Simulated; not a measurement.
# Ru2LuSi2, r2SCAN with spin-orbit coupling: a self-consistent calculation at fixed positions

Program: an electronic-structure code (development build), plane waves with its own PAW datasets. The cell is a known structure type with other elements put in, then strained and with its atoms displaced. It was generated, and needn't be a real material.

## Input

Lengths are in Å, energies in eV and positions fractional. Keys for the starting density, mixing and convergence are left out.

```yaml
crystal:
  lattice:
    - [0.00015, 4.13374, -0.000392]
    - [4.134166, 0.00015, 0.000294]
    - [2.066817, 2.067401, -4.803896]
  atoms:
    - { symbol: Ru, position: [0.747886, 0.24874, 0.500561] }
    - { symbol: Ru, position: [0.247307, 0.757513, 0.496459] }
    - { symbol: Lu, position: [0.99819, 0.998183, 0.999718] }
    - { symbol: Si, position: [0.368951, 0.386385, 0.253148] }
    - { symbol: Si, position: [0.621127, 0.635186, 0.743968] }
kpoints:
  mp_grid: { grid: [5, 5, 4], shift: [0.5, 0.5, 0.5] }
magnetization:
  noncollinear: true
  spin_orbit: true
scf:
  occupations: { method: fermi_dirac, width: 0.0411 }
hamiltonian:
  pseudopotentials: { kind: paw_fr }
  xc: r2scan
basis:
  ecutwfc: 500
```

## Result

- Free energy: -27769.6629 eV per cell, -5553.9326 eV per atom (its zero depends on the PAW datasets)
- Energy extrapolated to zero smearing: -27769.6555 eV per cell
- Valence electrons: 65
- k-points at the start of the run: 50
- Spin: spinor wavefunctions, with every site's spin moment under 0.01 μB

Electrons near each atom are the smooth valence density's integral over a sphere (radii in Å: Ru 1.40, Lu 1.40, Si 1.40). The spheres may overlap, only waves up to 11 Å⁻¹ are summed, and the values aren't ionic charges.

| Atom | Electrons |
|---|---|
| Ru 1 | 15.52 |
| Ru 2 | 15.52 |
| Lu 3 | 22.76 |
| Si 4 | 4.02 |
| Si 5 | 4.02 |

Long-wave Fourier components of the smooth valence density, as its integral over the cell times exp(-iG·r), in electrons:

| h k l | d, Å | Re | Im |
|---|---|---|---|
| 0 0 1 | 4.804 | -5.27 | -0.21 |
| 0 1 0 | 3.798 | 17.4 | 0.39 |
| 1 0 1 | 3.797 | 16.4 | 0.14 |
| 0 1 1 | 3.797 | 16.5 | 0.41 |
| 1 0 0 | 3.797 | 16.8 | 0.14 |
| 1 1 1 | 2.923 | -0.03 | 0.26 |
| 1 -1 0 | 2.923 | -0.01 | -0.45 |
| 0 1 -1 | 2.532 | 15.5 | 0.10 |
| 1 0 2 | 2.532 | 16.7 | 0.29 |
| 0 1 2 | 2.532 | 16.3 | 0.18 |
| 1 0 -1 | 2.531 | 16.4 | 0.17 |
| 1 -1 1 | 2.497 | 31.0 | 0.71 |
| 1 1 2 | 2.497 | 31.0 | 0.63 |
| 1 1 0 | 2.497 | 31.0 | 0.28 |

This state isn't known to be the ground state.
